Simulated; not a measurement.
# FeO3Bi, PBE +U: a self-consistent calculation at fixed positions

Program: an electronic-structure code (development build), plane waves with its own PAW datasets. The cell is a known structure type with other elements put in, at an estimated volume. It was generated, and needn't be a real material.

## Input

Lengths are in Å, energies in eV and positions fractional. Keys for the starting density, mixing and convergence are left out.

```yaml
crystal:
  lattice:
    - [3.95307082, 0.0, 0.0]
    - [0.0, 3.95307082, 0.0]
    - [0.0, 0.0, 3.95307082]
  atoms:
    - { symbol: Fe, position: [0.0, 0.0, 0.0], spin: 5.0 }
    - { symbol: O, position: [0.5, 0.0, 0.0] }
    - { symbol: O, position: [0.0, 0.5, 0.0] }
    - { symbol: O, position: [0.0, 0.0, 0.5] }
    - { symbol: Bi, position: [0.5, 0.5, 0.5] }
kpoints:
  mp_grid: { grid: [5, 5, 5], shift: [0.5, 0.5, 0.5] }
magnetization:
  spin_polarized: true
scf:
  occupations: { method: fermi_dirac, width: 0.021 }
hamiltonian:
  pseudopotentials: { kind: paw }
  xc: pbe
  hubbard:
    projectors: all-electron-ortho-atomic
    sites: [{ species: Fe, l: d, u_eff: 4.39 }]
basis:
  ecutwfc: 420
```

## Result

- Free energy: -18574.8263 eV per cell, -3714.9653 eV per atom (its zero depends on the PAW datasets)
- Energy extrapolated to zero smearing: -18574.8252 eV per cell
- Valence electrons: 49
- k-points at the start of the run: 10
- Spin: collinear
- Total spin moment of the cell: about 4.8 μB

Electrons near each atom are the smooth valence density's integral over a sphere (radii in Å: Fe 1.40, O 0.95, Bi 1.40). The spheres may overlap, only waves up to 11 Å⁻¹ are summed, and the values aren't ionic charges. The spin moments are the program's own, from other spheres that don't overlap.

| Atom | Electrons | Spin moment, μB |
|---|---|---|
| Fe 1 | 16.08 | 3.93 |
| O 2 | 5.65 | 0.17 |
| O 3 | 5.65 | 0.17 |
| O 4 | 5.65 | 0.17 |
| Bi 5 | 12.35 | -0.02 |

Eigenvalues of the Hubbard occupation matrices (spin up; spin down):

- Fe 1 3d: 0.98 0.98 1.00 1.00 1.00; 0.10 0.10 0.10 0.25 0.25

Long-wave Fourier components of the smooth valence density, as its integral over the cell times exp(-iG·r), in electrons:

| h k l | d, Å | Re | Im |
|---|---|---|---|
| 0 0 1 | 3.953 | 7.97 | 0.00 |
| 0 1 0 | 3.953 | 7.97 | 0.00 |
| 1 0 0 | 3.953 | 7.97 | 0.00 |
| 0 1 1 | 2.795 | 13.6 | 0.00 |
| 0 1 -1 | 2.795 | 13.6 | 0.00 |
| 1 0 1 | 2.795 | 13.6 | 0.00 |
| 1 0 -1 | 2.795 | 13.6 | 0.00 |
| 1 1 0 | 2.795 | 13.6 | 0.00 |
| 1 -1 0 | 2.795 | 13.6 | 0.00 |
| 1 1 1 | 2.282 | -6.91 | 0.00 |
| 1 1 -1 | 2.282 | -6.91 | 0.00 |
| 1 -1 1 | 2.282 | -6.91 | 0.00 |
| 1 -1 -1 | 2.282 | -6.91 | 0.00 |
| 0 0 2 | 1.976 | 21.5 | 0.00 |

This state isn't known to be the ground state.
